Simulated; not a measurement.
# Ba3Cr2O8, PBE: a self-consistent calculation at fixed positions

Program: an electronic-structure code (development build), plane waves with its own PAW datasets. The cell is strained, with displaced atoms. It was generated, and needn't be a real material.

## Input

Lengths are in Å, energies in eV and positions fractional. Keys for the starting density, mixing and convergence are left out.

```yaml
crystal:
  lattice:
    - [5.916633, 0.014603, 0.05686]
    - [-2.94567, 5.065171, -0.045931]
    - [-2.883688, 1.658494, 7.208044]
  atoms:
    - { symbol: Ba, position: [0.015409, 0.004698, 0.007386] }
    - { symbol: Ba, position: [0.23454, 0.80985, 0.616709] }
    - { symbol: Ba, position: [0.810927, 0.207847, 0.383535] }
    - { symbol: Cr, position: [0.408125, 0.586535, 0.228533] }
    - { symbol: Cr, position: [0.609498, 0.408099, 0.779757] }
    - { symbol: O, position: [0.348667, 0.695688, 0.987622] }
    - { symbol: O, position: [0.659589, 0.324243, 0.012946] }
    - { symbol: O, position: [0.710957, 0.260745, 0.686764] }
    - { symbol: O, position: [0.718981, 0.802432, 0.68141] }
    - { symbol: O, position: [0.221797, 0.271764, 0.71278] }
    - { symbol: O, position: [0.265117, 0.711869, 0.337061] }
    - { symbol: O, position: [0.796777, 0.739564, 0.301641] }
    - { symbol: O, position: [0.269936, 0.199733, 0.31585] }
kpoints:
  mp_grid: { grid: [4, 4, 3], shift: [0.5, 0.5, 0.0] }
magnetization:
  spin_polarized: false
scf:
  occupations: { method: fermi_dirac }
  lower_state_search: "off"
hamiltonian:
  pseudopotentials: { kind: paw }
  xc: pbe
basis:
  ecutwfc: 420
```

## Result

- Free energy: -29153.2826 eV per cell, -2242.5602 eV per atom (its zero depends on the PAW datasets)
- Energy extrapolated to zero smearing: -29153.0893 eV per cell
- Valence electrons: 106
- k-points at the start of the run: 24
- Spin: not polarised

Electrons near each atom are the smooth valence density's integral over a sphere (radii in Å: Ba 1.40, Cr 1.40, O 0.95). The spheres may overlap, only waves up to 11 Å⁻¹ are summed, and the values aren't ionic charges.

| Atom | Electrons |
|---|---|
| Ba 1 | 7.36 |
| Ba 2 | 7.39 |
| Ba 3 | 7.36 |
| Cr 4 | 14.27 |
| Cr 5 | 14.84 |
| O 6 | 5.59 |
| O 7 | 5.64 |
| O 8 | 5.65 |
| O 9 | 5.54 |
| O 10 | 5.54 |
| O 11 | 5.57 |
| O 12 | 5.54 |
| O 13 | 5.56 |

Long-wave Fourier components of the smooth valence density, as its integral over the cell times exp(-iG·r), in electrons:

| h k l | d, Å | Re | Im |
|---|---|---|---|
| 0 0 1 | 7.241 | -1.57 | 0.01 |
| 1 0 0 | 5.000 | -16.5 | -0.29 |
| 0 1 0 | 4.947 | -12.8 | -0.50 |
| 1 -1 -1 | 4.942 | -12.2 | 0.38 |
| 1 -1 0 | 4.652 | 8.04 | -0.01 |
| 1 0 -1 | 4.609 | 9.53 | 2.95 |
| 0 1 1 | 4.584 | 9.49 | -0.39 |
| 1 0 1 | 3.751 | -18.1 | -1.29 |
| 0 1 -1 | 3.720 | -18.2 | -2.10 |
| 1 -1 -2 | 3.680 | -19.5 | 0.14 |
| 0 0 2 | 3.621 | -24.9 | 2.09 |
| 1 -1 1 | 3.341 | 19.2 | -3.81 |
| 1 0 -2 | 3.292 | 14.5 | -2.50 |
| 0 1 2 | 3.288 | 19.5 | -0.28 |

This state isn't known to be the ground state.
